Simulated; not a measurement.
# VSi7C8, PBE +U: a self-consistent calculation at fixed positions

Program: an electronic-structure code (development build), plane waves with its own PAW datasets. The cell is a crystal's, with a point defect. It was generated, and needn't be a real material.

## Input

Lengths are in Å, energies in eV and positions fractional. Keys for the starting density, mixing and convergence are left out.

```yaml
crystal:
  lattice:
    - [0.0, 4.32657754, 4.32657754]
    - [4.32657754, 0.0, 4.32657754]
    - [4.32657754, 4.32657754, 0.0]
  atoms:
    - { symbol: V, position: [0.0, 0.0, 0.0], spin: 2.0 }
    - { symbol: Si, position: [0.0, 0.0, 0.5] }
    - { symbol: Si, position: [0.0, 0.5, 0.0] }
    - { symbol: Si, position: [0.0, 0.5, 0.5] }
    - { symbol: Si, position: [0.5, 0.0, 0.0] }
    - { symbol: Si, position: [0.5, 0.0, 0.5] }
    - { symbol: Si, position: [0.5, 0.5, 0.0] }
    - { symbol: Si, position: [0.5, 0.5, 0.5] }
    - { symbol: C, position: [0.125, 0.125, 0.125] }
    - { symbol: C, position: [0.125, 0.125, 0.625] }
    - { symbol: C, position: [0.125, 0.625, 0.125] }
    - { symbol: C, position: [0.125, 0.625, 0.625] }
    - { symbol: C, position: [0.625, 0.125, 0.125] }
    - { symbol: C, position: [0.625, 0.125, 0.625] }
    - { symbol: C, position: [0.625, 0.625, 0.125] }
    - { symbol: C, position: [0.625, 0.625, 0.625] }
kpoints:
  mp_grid: { grid: [4, 4, 4], shift: [0.0, 0.0, 0.0] }
magnetization:
  spin_polarized: true
scf:
  occupations: { method: gaussian, width: 0.0159 }
hamiltonian:
  pseudopotentials: { kind: paw }
  xc: pbe
  hubbard:
    projectors: all-electron-ortho-atomic
    sites: [{ species: V, l: d, u_eff: 6.31 }]
basis:
  ecutwfc: 420
total_charge: -1
```

## Result

- Free energy: -9353.7289 eV per cell, -584.6081 eV per atom (its zero depends on the PAW datasets)
- Energy extrapolated to zero smearing: -9353.7289 eV per cell
- Valence electrons: 74
- k-points at the start of the run: 8
- Spin: collinear
- Total spin moment of the cell: about 2.0 μB

Electrons near each atom are the smooth valence density's integral over a sphere (radii in Å: V 1.40, Si 1.40, C 1.06). The spheres may overlap, only waves up to 11 Å⁻¹ are summed, and the values aren't ionic charges. The spin moments are the program's own, from other spheres that don't overlap.

| Atom | Electrons | Spin moment, μB |
|---|---|---|
| V 1 | 13.63 | 1.40 |
| Si 2 | 4.69 | 0.01 |
| Si 3 | 4.69 | 0.01 |
| Si 4 | 4.69 | 0.01 |
| Si 5 | 4.69 | 0.01 |
| Si 6 | 4.69 | 0.01 |
| Si 7 | 4.69 | 0.01 |
| Si 8 | 4.67 | 0.00 |
| C 9 | 4.36 | -0.03 |
| C 10 | 4.36 | -0.03 |
| C 11 | 4.36 | -0.03 |
| C 12 | 4.33 | 0.00 |
| C 13 | 4.36 | -0.03 |
| C 14 | 4.33 | 0.00 |
| C 15 | 4.33 | 0.00 |
| C 16 | 4.33 | 0.00 |

Eigenvalues of the Hubbard occupation matrices (spin up; spin down):

- V 1 3d: 0.31 0.31 0.31 0.96 0.96; 0.05 0.05 0.24 0.24 0.24

Long-wave Fourier components of the smooth valence density, as its integral over the cell times exp(-iG·r), in electrons:

| h k l | d, Å | Re | Im |
|---|---|---|---|
| 0 0 1 | 4.996 | 8.46 | -0.10 |
| 0 1 0 | 4.996 | 8.46 | -0.10 |
| 1 0 0 | 4.996 | 8.46 | -0.10 |
| 1 1 1 | 4.996 | 8.46 | 0.10 |
| 0 1 1 | 4.327 | 8.15 | 0.00 |
| 1 0 1 | 4.327 | 8.15 | 0.00 |
| 1 1 0 | 4.327 | 8.15 | 0.00 |
| 0 1 -1 | 3.059 | 7.44 | 0.00 |
| 1 0 -1 | 3.059 | 7.44 | 0.00 |
| 1 1 2 | 3.059 | 7.44 | 0.00 |
| 1 2 1 | 3.059 | 7.44 | 0.00 |
| 1 -1 0 | 3.059 | 7.44 | 0.00 |
| 2 1 1 | 3.059 | 7.44 | 0.00 |
| 0 1 2 | 2.609 | 6.88 | -0.01 |

This state isn't known to be the ground state.
